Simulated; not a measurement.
# F6KAgRb2, PBE: a self-consistent calculation at fixed positions

Program: an electronic-structure code (development build), plane waves with its own PAW datasets. The cell is a known structure type with other elements put in, then strained and with its atoms displaced. It was generated, and needn't be a real material.

## Input

Lengths are in Å, energies in eV and positions fractional. Keys for the starting density, mixing and convergence are left out.

```yaml
crystal:
  lattice:
    - [-0.179056, 4.57748, 4.67896]
    - [4.336677, -0.140778, 4.640682]
    - [4.299894, 4.502418, -0.103994]
  atoms:
    - { symbol: F, position: [0.776647, 0.261678, 0.227158] }
    - { symbol: F, position: [0.167794, 0.820087, 0.245886] }
    - { symbol: F, position: [0.245426, 0.707509, 0.790714] }
    - { symbol: F, position: [0.75548, 0.227151, 0.773251] }
    - { symbol: F, position: [0.203976, 0.238861, 0.779517] }
    - { symbol: F, position: [0.730712, 0.745332, 0.24618] }
    - { symbol: K, position: [0.51666, 0.480903, 0.515468] }
    - { symbol: Ag, position: [0.001346, 0.983317, 0.976026] }
    - { symbol: Rb, position: [0.258111, 0.223304, 0.23831] }
    - { symbol: Rb, position: [0.738887, 0.749396, 0.781088] }
kpoints:
  mp_grid: { grid: [4, 4, 4], shift: [0.5, 0.0, 0.0] }
magnetization:
  spin_polarized: false
scf:
  occupations: { method: fermi_dirac }
  lower_state_search: "off"
hamiltonian:
  pseudopotentials: { kind: paw }
  xc: pbe
basis:
  ecutwfc: 420
```

## Result

- Free energy: -20516.4636 eV per cell, -2051.6464 eV per atom (its zero depends on the PAW datasets)
- Energy extrapolated to zero smearing: -20516.3506 eV per cell
- Valence electrons: 88
- k-points at the start of the run: 32
- Spin: not polarised

Electrons near each atom are the smooth valence density's integral over a sphere (radii in Å: F 0.96, K 1.40, Ag 1.40, Rb 1.40). The spheres may overlap, only waves up to 11 Å⁻¹ are summed, and the values aren't ionic charges.

| Atom | Electrons |
|---|---|
| F 1 | 6.62 |
| F 2 | 6.63 |
| F 3 | 6.67 |
| F 4 | 6.65 |
| F 5 | 6.63 |
| F 6 | 6.64 |
| K 7 | 8.09 |
| Ag 8 | 17.96 |
| Rb 9 | 7.44 |
| Rb 10 | 7.44 |

Long-wave Fourier components of the smooth valence density, as its integral over the cell times exp(-iG·r), in electrons:

| h k l | d, Å | Re | Im |
|---|---|---|---|
| 1 0 0 | 5.395 | 14.1 | 1.67 |
| 0 1 0 | 5.332 | 11.8 | 0.14 |
| 0 0 1 | 5.269 | 15.7 | 2.61 |
| 1 1 1 | 5.112 | 6.39 | 4.45 |
| 1 1 0 | 4.710 | 22.7 | -1.30 |
| 1 0 1 | 4.606 | 23.4 | -0.69 |
| 0 1 1 | 4.402 | 21.8 | 0.20 |
| 0 1 -1 | 3.318 | 16.5 | 3.06 |
| 1 0 -1 | 3.268 | 16.4 | -1.19 |
| 2 1 1 | 3.268 | 17.6 | -5.78 |
| 1 -1 0 | 3.262 | 18.6 | -3.38 |
| 1 2 1 | 3.166 | 14.9 | 1.17 |
| 1 1 2 | 3.109 | 14.3 | 6.11 |
| 2 1 0 | 2.843 | 12.0 | 1.35 |

This state isn't known to be the ground state.
